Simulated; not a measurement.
# Ba2CaMoO6, r2SCAN: a self-consistent calculation at fixed positions

Program: an electronic-structure code (development build), plane waves with its own PAW datasets. The cell matches entry 1563078 of the Crystallography Open Database, at 1.004 times its volume per atom.

## Input

Lengths are in Å, energies in eV and positions fractional. Keys for the starting density, mixing and convergence are left out.

```yaml
crystal:
  lattice:
    - [0.0, 4.196154, 4.196154]
    - [4.196154, 0.0, 4.196154]
    - [4.196154, 4.196154, 0.0]
  atoms:
    - { symbol: Ba, position: [0.25, 0.25, 0.25] }
    - { symbol: Ba, position: [0.75, 0.75, 0.75] }
    - { symbol: Ca, position: [0.0, 0.0, 0.0] }
    - { symbol: Mo, position: [0.5, 0.5, 0.5] }
    - { symbol: O, position: [0.72814, 0.27186, 0.27186] }
    - { symbol: O, position: [0.27186, 0.72814, 0.27186] }
    - { symbol: O, position: [0.27186, 0.72814, 0.72814] }
    - { symbol: O, position: [0.72814, 0.27186, 0.72814] }
    - { symbol: O, position: [0.27186, 0.27186, 0.72814] }
    - { symbol: O, position: [0.72814, 0.72814, 0.27186] }
kpoints:
  mp_grid: { grid: [4, 4, 4], shift: [0.0, 0.0, 0.0] }
magnetization:
  spin_polarized: false
scf:
  occupations: { method: fermi_dirac }
  lower_state_search: "off"
hamiltonian:
  pseudopotentials: { kind: paw }
  xc: r2scan
basis:
  ecutwfc: 500
```

## Result

- Free energy: -22143.5644 eV per cell, -2214.3564 eV per atom (its zero depends on the PAW datasets)
- Energy extrapolated to zero smearing: -22143.5644 eV per cell
- Valence electrons: 80
- k-points at the start of the run: 8
- Spin: not polarised

Electrons near each atom are the smooth valence density's integral over a sphere (radii in Å: Ba 1.40, Ca 1.40, Mo 1.40, O 0.95). The spheres may overlap, only waves up to 11 Å⁻¹ are summed, and the values aren't ionic charges.

| Atom | Electrons |
|---|---|
| Ba 1 | 7.34 |
| Ba 2 | 7.34 |
| Ca 3 | 8.78 |
| Mo 4 | 13.77 |
| O 5 | 5.75 |
| O 6 | 5.75 |
| O 7 | 5.75 |
| O 8 | 5.75 |
| O 9 | 5.75 |
| O 10 | 5.75 |

Long-wave Fourier components of the smooth valence density, as its integral over the cell times exp(-iG·r), in electrons:

| h k l | d, Å | Re | Im |
|---|---|---|---|
| 0 0 1 | 4.845 | -7.39 | 0.00 |
| 0 1 0 | 4.845 | -7.39 | 0.00 |
| 1 0 0 | 4.845 | -7.39 | 0.00 |
| 1 1 1 | 4.845 | -7.39 | 0.00 |
| 0 1 1 | 4.196 | 16.9 | 0.00 |
| 1 0 1 | 4.196 | 16.9 | 0.00 |
| 1 1 0 | 4.196 | 16.9 | 0.00 |
| 0 1 -1 | 2.967 | 11.3 | 0.00 |
| 1 0 -1 | 2.967 | 11.3 | 0.00 |
| 1 1 2 | 2.967 | 11.3 | 0.00 |
| 1 2 1 | 2.967 | 11.3 | 0.00 |
| 1 -1 0 | 2.967 | 11.3 | 0.00 |
| 2 1 1 | 2.967 | 11.3 | 0.00 |
| 0 1 2 | 2.530 | -0.25 | 0.00 |

This state isn't known to be the ground state.
